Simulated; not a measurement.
# Zn4As2O10, a composed functional: a self-consistent calculation at fixed positions

Program: an electronic-structure code (development build), plane waves with its own PAW datasets. The cell is strained, with displaced atoms. It was generated, and needn't be a real material.

## Input

Lengths are in Å, energies in eV and positions fractional. Keys for the starting density, mixing and convergence are left out.

```yaml
crystal:
  lattice:
    - [5.985253, 0.009664, -0.013961]
    - [1.5841, 6.764045, 0.040417]
    - [-0.248128, -1.431955, 5.594548]
  atoms:
    - { symbol: Zn, position: [0.747217, 0.498753, 0.381366] }
    - { symbol: Zn, position: [0.252529, 0.496067, 0.589929] }
    - { symbol: Zn, position: [0.273303, 0.162984, 0.039054] }
    - { symbol: Zn, position: [0.730925, 0.818526, 0.98051] }
    - { symbol: As, position: [0.75076, 0.276994, 0.815278] }
    - { symbol: As, position: [0.26014, 0.703528, 0.132541] }
    - { symbol: O, position: [0.061414, 0.148404, 0.7603] }
    - { symbol: O, position: [0.98799, 0.856104, 0.228385] }
    - { symbol: O, position: [0.597467, 0.120357, 0.965096] }
    - { symbol: O, position: [0.401038, 0.889781, 0.074252] }
    - { symbol: O, position: [0.626382, 0.338299, 0.606392] }
    - { symbol: O, position: [0.395431, 0.663236, 0.385296] }
    - { symbol: O, position: [0.264628, 0.487631, 0.973517] }
    - { symbol: O, position: [0.746717, 0.50394, 0.03372] }
    - { symbol: O, position: [0.123316, 0.289693, 0.339604] }
    - { symbol: O, position: [0.899493, 0.704649, 0.653453] }
kpoints:
  mp_grid: { grid: [3, 3, 3], shift: [0.0, 0.5, 0.5] }
magnetization:
  spin_polarized: false
scf:
  occupations: { method: fermi_dirac, width: 0.0573 }
  lower_state_search: "off"
hamiltonian:
  pseudopotentials: { kind: paw }
  xc:
    exchange: { pbe: { weight: 1.0, kappa: 1.23, mu: 0.2731 } }
    correlation: pbe
basis:
  ecutwfc: 420
```

## Result

- Free energy: -28886.7492 eV per cell, -1805.4218 eV per atom (its zero depends on the PAW datasets)
- Energy extrapolated to zero smearing: -28886.6681 eV per cell
- Valence electrons: 138
- k-points at the start of the run: 14
- Spin: not polarised

Electrons near each atom are the smooth valence density's integral over a sphere (radii in Å: Zn 1.40, As 1.40, O 0.95). The spheres may overlap, only waves up to 11 Å⁻¹ are summed, and the values aren't ionic charges.

| Atom | Electrons |
|---|---|
| Zn 1 | 11.16 |
| Zn 2 | 11.09 |
| Zn 3 | 11.85 |
| Zn 4 | 11.39 |
| As 5 | 16.40 |
| As 6 | 16.86 |
| O 7 | 5.56 |
| O 8 | 5.64 |
| O 9 | 5.64 |
| O 10 | 5.76 |
| O 11 | 6.07 |
| O 12 | 5.79 |
| O 13 | 5.93 |
| O 14 | 5.73 |
| O 15 | 5.51 |
| O 16 | 5.45 |

Long-wave Fourier components of the smooth valence density, as its integral over the cell times exp(-iG·r), in electrons:

| h k l | d, Å | Re | Im |
|---|---|---|---|
| 0 1 0 | 6.561 | -22.3 | -0.78 |
| 1 0 0 | 5.825 | -2.60 | -1.73 |
| 0 0 1 | 5.603 | 25.4 | -2.43 |
| 1 1 0 | 4.945 | 8.69 | -1.19 |
| 0 1 -1 | 4.883 | 0.59 | 2.97 |
| 1 1 -1 | 4.072 | 1.72 | -1.79 |
| 1 0 1 | 4.061 | -27.1 | 0.21 |
| 1 0 -1 | 4.015 | 9.88 | -4.12 |
| 1 -1 0 | 3.938 | -4.66 | -0.85 |
| 0 1 1 | 3.829 | 46.2 | 3.60 |
| 1 -1 1 | 3.481 | -7.80 | -2.17 |
| 1 1 1 | 3.426 | -20.9 | 1.95 |
| 0 2 0 | 3.281 | -14.8 | -2.46 |
| 0 2 -1 | 3.187 | -15.2 | 0.52 |

This state isn't known to be the ground state.
